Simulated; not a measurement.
# Se6Cr, a composed functional: a self-consistent calculation at fixed positions

Program: an electronic-structure code (development build), plane waves with its own PAW datasets. The cell is a known structure type with other elements put in, then strained and with its atoms displaced. It was generated, and needn't be a real material.

## Input

Lengths are in Å, energies in eV and positions fractional. Keys for the starting density, mixing and convergence are left out.

```yaml
crystal:
  lattice:
    - [0.004662, 3.729544, -0.017685]
    - [4.211819, -1.887365, 5.866828]
    - [3.255683, 0.031989, -5.880656]
  atoms:
    - { symbol: Se, position: [0.585132, 0.259948, 0.001331] }
    - { symbol: Se, position: [0.347236, 0.730632, 0.033706] }
    - { symbol: Cr, position: [0.985141, 0.98242, 0.969127] }
    - { symbol: Se, position: [0.925556, 0.804595, 0.571181] }
    - { symbol: Se, position: [0.096101, 0.19889, 0.444512] }
    - { symbol: Se, position: [0.225278, 0.512205, 0.314365] }
    - { symbol: Se, position: [0.756724, 0.463519, 0.6588] }
kpoints:
  mp_grid: { grid: [3, 2, 2], shift: [0, 0, 0] }
magnetization:
  spin_polarized: false
scf:
  occupations: { method: fermi_dirac, width: 0.0244 }
hamiltonian:
  pseudopotentials: { kind: paw }
  xc: { exchange: pbe, correlation: pbe, exx: { coeff: 0.241 } }
basis:
  ecutwfc: 420
```

## Result

The hybrid ran on the mesh above. Its free energy and density were then corrected to a 5×3×3 mesh, by adding the change that a PBE run showed between the two meshes.

- Free energy: -36194.0098 eV per cell, -5170.5728 eV per atom (its zero depends on the PAW datasets)
- Valence electrons: 110
- k-points at the start of the run: 8
- Spin: not polarised

Electrons near each atom are the smooth valence density's integral over a sphere (radii in Å: Se 1.40, Cr 1.40). The spheres may overlap, only waves up to 11 Å⁻¹ are summed, and the values aren't ionic charges.

| Atom | Electrons |
|---|---|
| Se 1 | 14.87 |
| Se 2 | 14.80 |
| Cr 3 | 12.98 |
| Se 4 | 14.86 |
| Se 5 | 14.79 |
| Se 6 | 14.71 |
| Se 7 | 14.74 |

Long-wave Fourier components of the smooth valence density, as its integral over the cell times exp(-iG·r), in electrons:

| h k l | d, Å | Re | Im |
|---|---|---|---|
| 0 1 0 | 6.524 | -9.17 | -0.93 |
| 0 0 1 | 6.077 | 0.95 | -0.52 |
| 0 1 -1 | 5.871 | 18.0 | -1.84 |
| 0 1 1 | 3.723 | 8.34 | 6.40 |
| 1 -1 0 | 3.588 | 8.24 | -3.85 |
| 1 0 0 | 3.583 | 15.9 | -3.99 |
| 0 2 -1 | 3.582 | 6.35 | -3.27 |
| 0 1 -2 | 3.358 | 8.27 | -6.64 |
| 1 -1 1 | 3.274 | 9.38 | 3.37 |
| 0 2 0 | 3.262 | -9.45 | 4.56 |
| 1 0 -1 | 3.247 | 0.72 | -6.08 |
| 0 0 2 | 3.038 | 32.7 | -4.61 |
| 1 0 1 | 2.948 | -48.7 | 0.55 |
| 0 2 -2 | 2.935 | -47.4 | -8.43 |

This state isn't known to be the ground state.
